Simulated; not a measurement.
# Br8Pd2Ag4, RPBE: a self-consistent calculation at fixed positions

Program: an electronic-structure code (development build), plane waves with its own PAW datasets. The cell is a known structure type with other elements put in, at an estimated volume. It was generated, and needn't be a real material.

## Input

Lengths are in Å, energies in eV and positions fractional. Keys for the starting density, mixing and convergence are left out.

```yaml
crystal:
  lattice:
    - [5.279744, 4.213642, 0.0]
    - [5.279744, -4.213642, 0.0]
    - [0.0, 0.0, -8.455545]
  atoms:
    - { symbol: Br, position: [0.7716, 0.7716, 0.0] }
    - { symbol: Br, position: [0.7284, 0.7284, 0.5] }
    - { symbol: Br, position: [0.2284, 0.2284, 0.0] }
    - { symbol: Br, position: [0.2716, 0.2716, 0.5] }
    - { symbol: Pd, position: [0.0, 0.0, 0.0] }
    - { symbol: Pd, position: [0.5, 0.5, 0.5] }
    - { symbol: Ag, position: [0.9777, 0.5223, 0.75] }
    - { symbol: Ag, position: [0.5223, 0.9777, 0.25] }
    - { symbol: Ag, position: [0.0223, 0.4777, 0.25] }
    - { symbol: Ag, position: [0.4777, 0.0223, 0.75] }
    - { symbol: Br, position: [0.815, 0.185, 0.794] }
    - { symbol: Br, position: [0.685, 0.315, 0.294] }
    - { symbol: Br, position: [0.185, 0.815, 0.206] }
    - { symbol: Br, position: [0.315, 0.685, 0.706] }
kpoints:
  mp_grid: { grid: [3, 3, 2], shift: [0.0, 0.0, 0.0] }
magnetization:
  spin_polarized: false
scf:
  occupations: { method: cold, width: 0.0247 }
  lower_state_search: "off"
hamiltonian:
  pseudopotentials: { kind: paw }
  xc: rpbe
basis:
  ecutwfc: 420
```

## Result

- Free energy: -66675.2878 eV per cell, -4762.5206 eV per atom (its zero depends on the PAW datasets)
- Energy extrapolated to zero smearing: -66675.2878 eV per cell
- Valence electrons: 168
- k-points at the start of the run: 8
- Spin: not polarised

Electrons near each atom are the smooth valence density's integral over a sphere (radii in Å: Br 1.40, Pd 1.40, Ag 1.40). The spheres may overlap, only waves up to 11 Å⁻¹ are summed, and the values aren't ionic charges.

| Atom | Electrons |
|---|---|
| Br 1 | 6.14 |
| Br 2 | 6.14 |
| Br 3 | 6.14 |
| Br 4 | 6.14 |
| Pd 5 | 17.53 |
| Pd 6 | 17.53 |
| Ag 7 | 17.87 |
| Ag 8 | 17.87 |
| Ag 9 | 17.87 |
| Ag 10 | 17.87 |
| Br 11 | 6.20 |
| Br 12 | 6.20 |
| Br 13 | 6.20 |
| Br 14 | 6.20 |

Long-wave Fourier components of the smooth valence density, as its integral over the cell times exp(-iG·r), in electrons:

| h k l | d, Å | Re | Im |
|---|---|---|---|
| 1 1 0 | 5.280 | -33.9 | 0.00 |
| 0 1 1 | 5.196 | 35.7 | 0.00 |
| 0 1 -1 | 5.196 | 35.7 | 0.00 |
| 1 0 1 | 5.196 | 35.7 | 0.00 |
| 1 0 -1 | 5.196 | 35.7 | 0.00 |
| 0 0 2 | 4.228 | -29.9 | 0.00 |
| 1 -1 0 | 4.214 | -24.5 | 0.00 |
| 1 -1 1 | 3.771 | 4.84 | 0.00 |
| 1 -1 -1 | 3.771 | -4.84 | 0.00 |
| 0 1 2 | 3.558 | 7.18 | 0.00 |
| 0 1 -2 | 3.558 | -7.18 | 0.00 |
| 1 0 2 | 3.558 | -7.18 | 0.00 |
| 1 0 -2 | 3.558 | 7.18 | 0.00 |
| 1 1 2 | 3.300 | 54.6 | 0.00 |

This state isn't known to be the ground state.
